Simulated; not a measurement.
# F6MnCs2K, a composed functional: a self-consistent calculation at fixed positions

Program: an electronic-structure code (development build), plane waves with its own PAW datasets. The cell is a crystal's, with a point defect. It was generated, and needn't be a real material.

## Input

Lengths are in Å, energies in eV and positions fractional. Keys for the starting density, mixing and convergence are left out.

```yaml
crystal:
  lattice:
    - [0.10145, 6.061961, 0.03554]
    - [6.247776, 0.10145, -0.042812]
    - [3.205995, 3.055654, -4.432214]
  atoms:
    - { symbol: F, position: [0.23116, 0.204996, 0.568594] }
    - { symbol: F, position: [0.780519, 0.789173, 0.457259] }
    - { symbol: F, position: [0.216228, 0.194459, 0.010199] }
    - { symbol: F, position: [0.200973, 0.778074, 0.023568] }
    - { symbol: Mn, position: [0.795219, 0.798541, 0.998193] }
    - { symbol: F, position: [0.787178, 0.236448, 0.990024] }
    - { symbol: Cs, position: [0.271176, 0.756956, 0.499392] }
    - { symbol: Cs, position: [0.746887, 0.235734, 0.492865] }
    - { symbol: F, position: [0.024813, 0.004264, 0.008271] }
    - { symbol: K, position: [0.494143, 0.470205, 0.01736] }
kpoints:
  mp_grid: { grid: [4, 4, 4], shift: [0.5, 0.5, 0.0] }
magnetization:
  spin_polarized: false
scf:
  occupations: { method: fermi_dirac }
  lower_state_search: "off"
hamiltonian:
  pseudopotentials: { kind: paw }
  xc: { exchange: { pbe: 0.18, rpbe: 0.82 }, correlation: lda }
total_charge: 2
basis:
  ecutwfc: 420
```

## Result

- Free energy: -21892.7304 eV per cell, -2189.2730 eV per atom (its zero depends on the PAW datasets)
- Energy extrapolated to zero smearing: -21892.4196 eV per cell
- Valence electrons: 82
- k-points at the start of the run: 32
- Spin: not polarised

Electrons near each atom are the smooth valence density's integral over a sphere (radii in Å: F 0.96, Mn 1.40, Cs 1.40, K 1.40). The spheres may overlap, only waves up to 11 Å⁻¹ are summed, and the values aren't ionic charges.

| Atom | Electrons |
|---|---|
| F 1 | 6.57 |
| F 2 | 6.56 |
| F 3 | 6.56 |
| F 4 | 6.54 |
| Mn 5 | 13.70 |
| F 6 | 6.57 |
| Cs 7 | 6.66 |
| Cs 8 | 6.66 |
| F 9 | 6.46 |
| K 10 | 7.96 |

Long-wave Fourier components of the smooth valence density, as its integral over the cell times exp(-iG·r), in electrons:

| h k l | d, Å | Re | Im |
|---|---|---|---|
| 0 1 1 | 5.138 | 7.83 | 4.30 |
| 0 1 0 | 5.070 | 11.2 | 4.35 |
| 1 0 0 | 5.029 | 8.66 | 4.65 |
| 1 0 1 | 4.973 | 9.20 | 4.57 |
| 0 0 1 | 4.428 | 21.0 | -1.10 |
| 1 1 1 | 4.422 | 11.7 | 1.25 |
| 1 -1 0 | 4.278 | 21.3 | -3.13 |
| 1 1 2 | 3.131 | 3.24 | 2.90 |
| 1 1 0 | 3.127 | 4.05 | 3.01 |
| 0 2 1 | 3.122 | 4.22 | 4.81 |
| 1 -1 -1 | 3.105 | 12.4 | -3.06 |
| 1 -1 1 | 3.049 | 11.7 | -2.40 |
| 2 0 1 | 3.030 | 2.99 | -0.95 |
| 1 2 2 | 2.687 | -7.56 | -5.06 |

This state isn't known to be the ground state.
